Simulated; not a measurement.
# Na6Al2Te4, a composed functional: a self-consistent calculation at fixed positions

Program: an electronic-structure code (development build), plane waves with its own PAW datasets. The cell is a known structure type with other elements put in, then strained and with its atoms displaced. It was generated, and needn't be a real material.

## Input

Lengths are in Å, energies in eV and positions fractional. Keys for the starting density, mixing and convergence are left out.

```yaml
crystal:
  lattice:
    - [-0.033495, 0.005399, 6.696621]
    - [7.464831, -0.04507, -0.037331]
    - [3.705264, 7.281863, -3.361115]
  atoms:
    - { symbol: Na, position: [0.239443, 0.513348, 0.994521] }
    - { symbol: Na, position: [0.74519, 0.505133, 0.995045] }
    - { symbol: Al, position: [0.23733, 0.02096, 0.991143] }
    - { symbol: Al, position: [0.745529, 0.008257, 0.98792] }
    - { symbol: Te, position: [0.115582, 0.080138, 0.224364] }
    - { symbol: Te, position: [0.903205, 0.895468, 0.808595] }
    - { symbol: Te, position: [0.403952, 0.301794, 0.784574] }
    - { symbol: Te, position: [0.590499, 0.713263, 0.200093] }
    - { symbol: Na, position: [0.298376, 0.99836, 0.613762] }
    - { symbol: Na, position: [0.689321, 0.008633, 0.361905] }
    - { symbol: Na, position: [0.189194, 0.619652, 0.369903] }
    - { symbol: Na, position: [0.816915, 0.381991, 0.621118] }
kpoints:
  mp_grid: { grid: [3, 3, 3], shift: [0.5, 0.5, 0.0] }
magnetization:
  spin_polarized: false
scf:
  occupations: { method: cold, width: 0.0232 }
  lower_state_search: "off"
hamiltonian:
  pseudopotentials: { kind: paw }
  xc: { exchange: r2scan, correlation: pbe }
basis:
  ecutwfc: 500
```

## Result

- Free energy: -37995.8132 eV per cell, -3166.3178 eV per atom (its zero depends on the PAW datasets)
- Energy extrapolated to zero smearing: -37995.8132 eV per cell
- Valence electrons: 124
- k-points at the start of the run: 14
- Spin: not polarised

Electrons near each atom are the smooth valence density's integral over a sphere (radii in Å: Na 1.40, Al 1.40, Te 1.40). The spheres may overlap, only waves up to 11 Å⁻¹ are summed, and the values aren't ionic charges.

| Atom | Electrons |
|---|---|
| Na 1 | 8.23 |
| Na 2 | 8.22 |
| Al 3 | 2.10 |
| Al 4 | 2.11 |
| Te 5 | 14.19 |
| Te 6 | 14.23 |
| Te 7 | 14.20 |
| Te 8 | 14.19 |
| Na 9 | 8.22 |
| Na 10 | 8.20 |
| Na 11 | 8.20 |
| Na 12 | 8.20 |

Long-wave Fourier components of the smooth valence density, as its integral over the cell times exp(-iG·r), in electrons:

| h k l | d, Å | Re | Im |
|---|---|---|---|
| 0 0 1 | 7.307 | 12.9 | -0.80 |
| 0 1 0 | 6.680 | 8.06 | 2.45 |
| 0 1 1 | 6.615 | 7.81 | 0.23 |
| 1 0 0 | 6.091 | -0.03 | -1.97 |
| 1 0 -1 | 6.084 | 0.93 | 1.57 |
| 1 -1 -1 | 5.009 | -3.41 | -0.54 |
| 1 1 0 | 4.960 | 0.95 | 0.09 |
| 1 -1 0 | 4.149 | 22.1 | -2.22 |
| 1 1 -1 | 4.117 | 23.2 | 2.41 |
| 1 -1 -2 | 4.114 | -23.0 | -2.35 |
| 0 1 -1 | 4.102 | -28.0 | 7.41 |
| 1 1 1 | 4.091 | -23.6 | 2.47 |
| 0 1 2 | 4.057 | -28.2 | 3.43 |
| 1 0 1 | 3.942 | -1.78 | 3.43 |

This state isn't known to be the ground state.
